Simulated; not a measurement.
# Tl3Y3Mg3, PBE: a self-consistent calculation at fixed positions

Program: an electronic-structure code (development build), plane waves with its own PAW datasets. The cell matches entry 7222790 of the Crystallography Open Database, at 1.002 times its volume per atom.

## Input

Lengths are in Å, energies in eV and positions fractional. Keys for the starting density, mixing and convergence are left out.

```yaml
crystal:
  lattice:
    - [3.75464, 6.503227, 0.0]
    - [-3.75464, 6.503227, 0.0]
    - [0.0, 0.0, 4.601123]
  atoms:
    - { symbol: Tl, position: [0.3333, 0.3334, 0.5] }
    - { symbol: Tl, position: [0.6667, 0.6666, 0.5] }
    - { symbol: "Y", position: [0.5712, 0.4288, 0.0] }
    - { symbol: "Y", position: [0.4288, 0.0, 0.0] }
    - { symbol: "Y", position: [0.0, 0.5712, 0.0] }
    - { symbol: Tl, position: [0.0, 0.0, 0.0] }
    - { symbol: Mg, position: [0.2442, 0.7558, 0.5] }
    - { symbol: Mg, position: [0.7558, 0.0, 0.5] }
    - { symbol: Mg, position: [0.0, 0.2442, 0.5] }
kpoints:
  mp_grid: { grid: [3, 3, 4], shift: [0.0, 0.0, 0.0] }
magnetization:
  spin_polarized: false
scf:
  occupations: { method: cold, width: 0.0661 }
  lower_state_search: "off"
hamiltonian:
  pseudopotentials: { kind: paw }
  xc: pbe
basis:
  ecutwfc: 420
```

## Result

- Free energy: -51652.9627 eV per cell, -5739.2181 eV per atom (its zero depends on the PAW datasets)
- Energy extrapolated to zero smearing: -51652.9611 eV per cell
- Valence electrons: 102
- k-points at the start of the run: 12
- Spin: not polarised

Electrons near each atom are the smooth valence density's integral over a sphere (radii in Å: Tl 1.40, Y 1.40, Mg 1.40). The spheres may overlap, only waves up to 11 Å⁻¹ are summed, and the values aren't ionic charges.

| Atom | Electrons |
|---|---|
| Tl 1 | 11.53 |
| Tl 2 | 11.53 |
| Y 3 | 8.80 |
| Y 4 | 8.80 |
| Y 5 | 8.80 |
| Tl 6 | 11.51 |
| Mg 7 | 8.98 |
| Mg 8 | 8.98 |
| Mg 9 | 8.98 |

Long-wave Fourier components of the smooth valence density, as its integral over the cell times exp(-iG·r), in electrons:

| h k l | d, Å | Re | Im |
|---|---|---|---|
| 0 1 0 | 6.503 | 2.37 | 0.00 |
| 1 1 0 | 6.503 | 2.38 | 0.00 |
| 1 0 0 | 6.503 | 2.38 | 0.00 |
| 0 0 1 | 4.601 | -12.0 | 0.00 |
| 0 1 1 | 3.756 | 3.52 | 0.00 |
| 0 1 -1 | 3.756 | 3.52 | 0.00 |
| 1 0 1 | 3.756 | 3.51 | 0.00 |
| 1 0 -1 | 3.756 | 3.51 | 0.00 |
| 1 1 1 | 3.756 | 3.51 | 0.00 |
| 1 1 -1 | 3.756 | 3.51 | 0.00 |
| 1 2 0 | 3.755 | 10.9 | 4.27 |
| 1 -1 0 | 3.755 | 10.9 | 4.27 |
| 2 1 0 | 3.755 | 10.9 | -4.27 |
| 0 2 0 | 3.252 | 5.40 | 0.00 |

This state isn't known to be the ground state.
